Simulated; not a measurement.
# TmHg, a composed functional: a self-consistent calculation at fixed positions

Program: an electronic-structure code (development build), plane waves with its own PAW datasets. The cell is a known structure type with other elements put in, then strained and with its atoms displaced. It was generated, and needn't be a real material.

## Input

Lengths are in Å, energies in eV and positions fractional. Keys for the starting density, mixing and convergence are left out.

```yaml
crystal:
  lattice:
    - [3.782389, -0.058053, -0.017693]
    - [-0.058053, 3.781962, 0.014976]
    - [-0.017693, 0.014976, 3.713852]
  atoms:
    - { symbol: Tm, position: [0.463046, 0.41369, 0.547913] }
    - { symbol: Hg, position: [0.025381, 0.979208, 0.019477] }
kpoints:
  mp_grid: { grid: [5, 5, 5], shift: [0.0, 0.0, 0.5] }
magnetization:
  spin_polarized: false
scf:
  occupations: { method: fermi_dirac }
  lower_state_search: standard
hamiltonian:
  pseudopotentials: { kind: paw }
  xc: { exchange: r2scan, correlation: pbe }
basis:
  ecutwfc: 500
```

## Result

- Free energy: -26746.7367 eV per cell, -13373.3683 eV per atom (its zero depends on the PAW datasets)
- Energy extrapolated to zero smearing: -26746.5886 eV per cell
- Valence electrons: 43
- k-points at the start of the run: 63
- Spin: not polarised

Electrons near each atom are the smooth valence density's integral over a sphere (radii in Å: Tm 1.40, Hg 1.40). The spheres may overlap, only waves up to 11 Å⁻¹ are summed, and the values aren't ionic charges.

| Atom | Electrons |
|---|---|
| Tm 1 | 20.84 |
| Hg 2 | 18.67 |

Long-wave Fourier components of the smooth valence density, as the integral over the cell of the density times exp(-iG·r), in electrons:

| h k l | d, Å | Re | Im |
|---|---|---|---|
| 1 0 0 | 3.781 | -2.63 | -6.44 |
| 0 1 0 | 3.780 | -0.50 | -7.23 |
| 0 0 1 | 3.714 | -2.25 | 3.43 |
| 1 -1 0 | 2.715 | 25.1 | -7.79 |
| 1 0 -1 | 2.662 | 23.8 | 7.02 |
| 0 1 1 | 2.660 | 25.4 | 3.59 |
| 0 1 -1 | 2.639 | 20.4 | 13.7 |
| 1 0 1 | 2.637 | 25.2 | -4.09 |
| 1 1 0 | 2.633 | 21.4 | 9.85 |
| 1 -1 -1 | 2.205 | -4.11 | -1.37 |
| 1 -1 1 | 2.179 | -2.43 | 3.81 |
| 1 1 -1 | 2.149 | 2.54 | -10.3 |
| 1 1 1 | 2.147 | -2.74 | -7.03 |
| 2 0 0 | 1.891 | 16.6 | 2.72 |

This state isn't known to be the ground state. Spin polarisation was switched off, and a magnetic state may lie much lower.
